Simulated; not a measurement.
# Cu2O4Cr2, PBE +U: a self-consistent calculation at fixed positions

Program: an electronic-structure code (development build), plane waves with its own PAW datasets. The cell is a known structure type with other elements put in, at an estimated volume. It was generated, and needn't be a real material.

## Input

Lengths are in Å, energies in eV and positions fractional. Keys for the starting density, mixing and convergence are left out.

```yaml
crystal:
  lattice:
    - [0.69422252, -2.77406567, 0.0]
    - [5.88957709, 0.0, 0.0]
    - [5.19535457, -0.17374052, 4.90101547]
  atoms:
    - { symbol: Cu, position: [0.25, 0.25, 0.25], spin: 1.0 }
    - { symbol: Cu, position: [0.75, 0.75, 0.75], spin: -1.0 }
    - { symbol: O, position: [0.32, 0.8, 0.56], spin: 0.0 }
    - { symbol: O, position: [0.82, 0.3, 0.06], spin: 0.0 }
    - { symbol: O, position: [0.18, 0.7, 0.94], spin: 0.0 }
    - { symbol: O, position: [0.68, 0.2, 0.44], spin: 0.0 }
    - { symbol: Cr, position: [0.0, 0.0, 0.0], spin: 3.0 }
    - { symbol: Cr, position: [0.5, 0.5, 0.5], spin: -3.0 }
kpoints:
  mp_grid: { grid: [6, 5, 4], shift: [0.5, 0.0, 0.0] }
magnetization:
  spin_polarized: true
scf:
  occupations: { method: fermi_dirac }
hamiltonian:
  pseudopotentials: { kind: paw }
  xc: pbe
  hubbard:
    projectors: all-electron-ortho-atomic
    sites:
      - { species: Cr, l: d, u_eff: 1.66 }
      - { species: Cu, l: d, u_eff: 5.7 }
      - { species: O, l: p, u_eff: 0.0 }
    v: [{ species: [Cr, O], l: [d, p], v: 0.39, r_cut: 2.442 }]
basis:
  ecutwfc: 420
```

## Result

- Free energy: -22261.4725 eV per cell, -2782.6841 eV per atom (its zero depends on the PAW datasets)
- Energy extrapolated to zero smearing: -22261.4267 eV per cell
- Valence electrons: 90
- k-points at the start of the run: 60
- Spin: collinear
- Total spin moment of the cell: about 0.0 μB

Electrons near each atom are the smooth valence density's integral over a sphere (radii in Å: Cu 1.40, O 0.95, Cr 1.40). The spheres may overlap, only waves up to 11 Å⁻¹ are summed, and the values aren't ionic charges. The spin moments are the program's own, from other spheres that don't overlap.

| Atom | Electrons | Spin moment, μB |
|---|---|---|
| Cu 1 | 20.90 | 0.80 |
| Cu 2 | 20.90 | -0.80 |
| O 3 | 5.83 | -0.05 |
| O 4 | 5.83 | 0.05 |
| O 5 | 5.82 | -0.18 |
| O 6 | 5.82 | 0.18 |
| Cr 7 | 13.30 | 2.92 |
| Cr 8 | 13.30 | -2.92 |

Long-wave Fourier components of the smooth valence density, as its integral over the cell times exp(-iG·r), in electrons:

| h k l | d, Å | Re | Im |
|---|---|---|---|
| 0 1 1 | 5.653 | -24.3 | 0.00 |
| 0 2 2 | 2.827 | 42.8 | 0.02 |
| 1 1 0 | 2.450 | 1.26 | 0.01 |
| 1 0 1 | 2.450 | 1.26 | -0.01 |
| 0 0 2 | 2.450 | 1.21 | -0.02 |
| 1 0 -1 | 2.377 | 42.3 | 0.01 |
| 1 1 2 | 2.377 | 42.3 | -0.01 |
| 0 1 -1 | 2.377 | 42.2 | 0.00 |
| 1 2 1 | 2.139 | 25.1 | -0.01 |
| 1 -1 0 | 2.139 | 25.1 | 0.01 |
| 0 1 3 | 2.139 | 24.9 | 0.01 |
| 1 -1 -2 | 2.000 | -19.1 | 0.00 |
| 1 2 3 | 2.000 | -19.1 | 0.00 |
| 0 2 0 | 2.000 | -19.2 | 0.01 |

This state isn't known to be the ground state.
